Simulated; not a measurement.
# VRb2F6, r2SCAN: a self-consistent calculation at fixed positions

Program: an electronic-structure code (development build), plane waves with its own PAW datasets. The cell is a known structure type with other elements put in, at an estimated volume. It was generated, and needn't be a real material.

## Input

Lengths are in Å, energies in eV and positions fractional. Keys for the starting density, mixing and convergence are left out.

```yaml
crystal:
  lattice:
    - [0.0, 4.34802235, 4.34802235]
    - [4.34802235, 0.0, 4.34802235]
    - [4.34802235, 4.34802235, 0.0]
  atoms:
    - { symbol: V, position: [0.0, 0.0, 0.0] }
    - { symbol: Rb, position: [0.25, 0.25, 0.25] }
    - { symbol: Rb, position: [0.75, 0.75, 0.75] }
    - { symbol: F, position: [0.76, 0.24, 0.24] }
    - { symbol: F, position: [0.24, 0.76, 0.24] }
    - { symbol: F, position: [0.24, 0.76, 0.76] }
    - { symbol: F, position: [0.76, 0.24, 0.76] }
    - { symbol: F, position: [0.24, 0.24, 0.76] }
    - { symbol: F, position: [0.76, 0.76, 0.24] }
kpoints:
  mp_grid: { grid: [4, 4, 4], shift: [0.0, 0.0, 0.0] }
magnetization:
  spin_polarized: false
scf:
  occupations: { method: fermi_dirac }
  lower_state_search: "off"
hamiltonian:
  pseudopotentials: { kind: paw }
  xc: r2scan
basis:
  ecutwfc: 500
```

## Result

- Free energy: -14339.8169 eV per cell, -1593.3130 eV per atom (its zero depends on the PAW datasets)
- Energy extrapolated to zero smearing: -14339.6828 eV per cell
- Valence electrons: 73
- k-points at the start of the run: 8
- Spin: not polarised

Electrons near each atom are the smooth valence density's integral over a sphere (radii in Å: V 1.40, Rb 1.40, F 0.96). The spheres may overlap, only waves up to 11 Å⁻¹ are summed, and the values aren't ionic charges.

| Atom | Electrons |
|---|---|
| V 1 | 11.84 |
| Rb 2 | 7.45 |
| Rb 3 | 7.45 |
| F 4 | 6.64 |
| F 5 | 6.64 |
| F 6 | 6.64 |
| F 7 | 6.64 |
| F 8 | 6.64 |
| F 9 | 6.64 |

Long-wave Fourier components of the smooth valence density, as its integral over the cell times exp(-iG·r), in electrons:

| h k l | d, Å | Re | Im |
|---|---|---|---|
| 0 0 1 | 5.021 | 12.8 | 0.00 |
| 0 1 0 | 5.021 | 12.8 | 0.00 |
| 1 0 0 | 5.021 | 12.8 | 0.00 |
| 1 1 1 | 5.021 | 12.8 | 0.00 |
| 0 1 1 | 4.348 | 10.7 | 0.00 |
| 1 0 1 | 4.348 | 10.7 | 0.00 |
| 1 1 0 | 4.348 | 10.7 | 0.00 |
| 1 2 1 | 3.075 | 5.83 | 0.00 |
| 2 1 1 | 3.075 | 5.83 | 0.00 |
| 0 1 -1 | 3.075 | 5.83 | 0.00 |
| 1 0 -1 | 3.075 | 5.83 | 0.00 |
| 1 1 2 | 3.075 | 5.83 | 0.00 |
| 1 -1 0 | 3.075 | 5.83 | 0.00 |
| 0 1 2 | 2.622 | 6.63 | 0.00 |

This state isn't known to be the ground state.
